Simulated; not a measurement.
# Rh6Ta2, r2SCAN: a self-consistent calculation at fixed positions

Program: an electronic-structure code (development build), plane waves with its own PAW datasets. The cell is strained, with displaced atoms. It was generated, and needn't be a real material.

## Input

Lengths are in Å, energies in eV and positions fractional. Keys for the starting density, mixing and convergence are left out.

```yaml
crystal:
  lattice:
    - [7.839802, -0.009386, -0.034417]
    - [-0.004693, 3.968895, -0.088112]
    - [-0.017208, -0.088112, 4.061241]
  atoms:
    - { symbol: Rh, position: [0.013801, 0.464689, 0.528919] }
    - { symbol: Rh, position: [0.471802, 0.455553, 0.530563] }
    - { symbol: Rh, position: [0.223741, 0.985647, 0.435624] }
    - { symbol: Rh, position: [0.756183, 0.040266, 0.501786] }
    - { symbol: Rh, position: [0.26798, 0.473099, 0.038733] }
    - { symbol: Rh, position: [0.733789, 0.481485, 0.036501] }
    - { symbol: Ta, position: [0.979308, 0.990754, 0.012412] }
    - { symbol: Ta, position: [0.481617, 0.007405, 0.935061] }
kpoints:
  mp_grid: { grid: [3, 5, 5], shift: [0.0, 0.0, 0.0] }
magnetization:
  spin_polarized: false
scf:
  occupations: { method: fermi_dirac }
  lower_state_search: "off"
hamiltonian:
  pseudopotentials: { kind: paw }
  xc: r2scan
basis:
  ecutwfc: 500
```

## Result

- Free energy: -58382.8525 eV per cell, -7297.8566 eV per atom (its zero depends on the PAW datasets)
- Energy extrapolated to zero smearing: -58382.7368 eV per cell
- Valence electrons: 128
- k-points at the start of the run: 38
- Spin: not polarised

Electrons near each atom are the smooth valence density's integral over a sphere (radii in Å: Rh 1.40, Ta 1.40). The spheres may overlap, only waves up to 11 Å⁻¹ are summed, and the values aren't ionic charges.

| Atom | Electrons |
|---|---|
| Rh 1 | 16.37 |
| Rh 2 | 16.49 |
| Rh 3 | 16.52 |
| Rh 4 | 16.35 |
| Rh 5 | 16.55 |
| Rh 6 | 16.30 |
| Ta 7 | 11.10 |
| Ta 8 | 11.21 |

Long-wave Fourier components of the smooth valence density, as its integral over the cell times exp(-iG·r), in electrons:

| h k l | d, Å | Re | Im |
|---|---|---|---|
| 1 0 0 | 7.840 | -0.01 | -3.75 |
| 0 0 1 | 4.058 | -8.81 | -3.45 |
| 0 1 0 | 3.966 | -8.25 | -12.1 |
| 2 0 0 | 3.920 | -9.03 | 3.50 |
| 1 0 -1 | 3.617 | -0.46 | 6.27 |
| 1 0 1 | 3.591 | -8.47 | -1.77 |
| 1 -1 0 | 3.543 | 2.15 | 1.00 |
| 1 1 0 | 3.535 | 7.23 | 4.74 |
| 0 1 -1 | 2.901 | -8.73 | 4.93 |
| 2 0 -1 | 2.832 | -6.34 | -10.3 |
| 2 0 1 | 2.807 | -10.4 | 17.3 |
| 2 -1 0 | 2.792 | -8.18 | -1.13 |
| 2 1 0 | 2.784 | -5.76 | -1.79 |
| 0 1 1 | 2.776 | -7.01 | 2.85 |

This state isn't known to be the ground state.
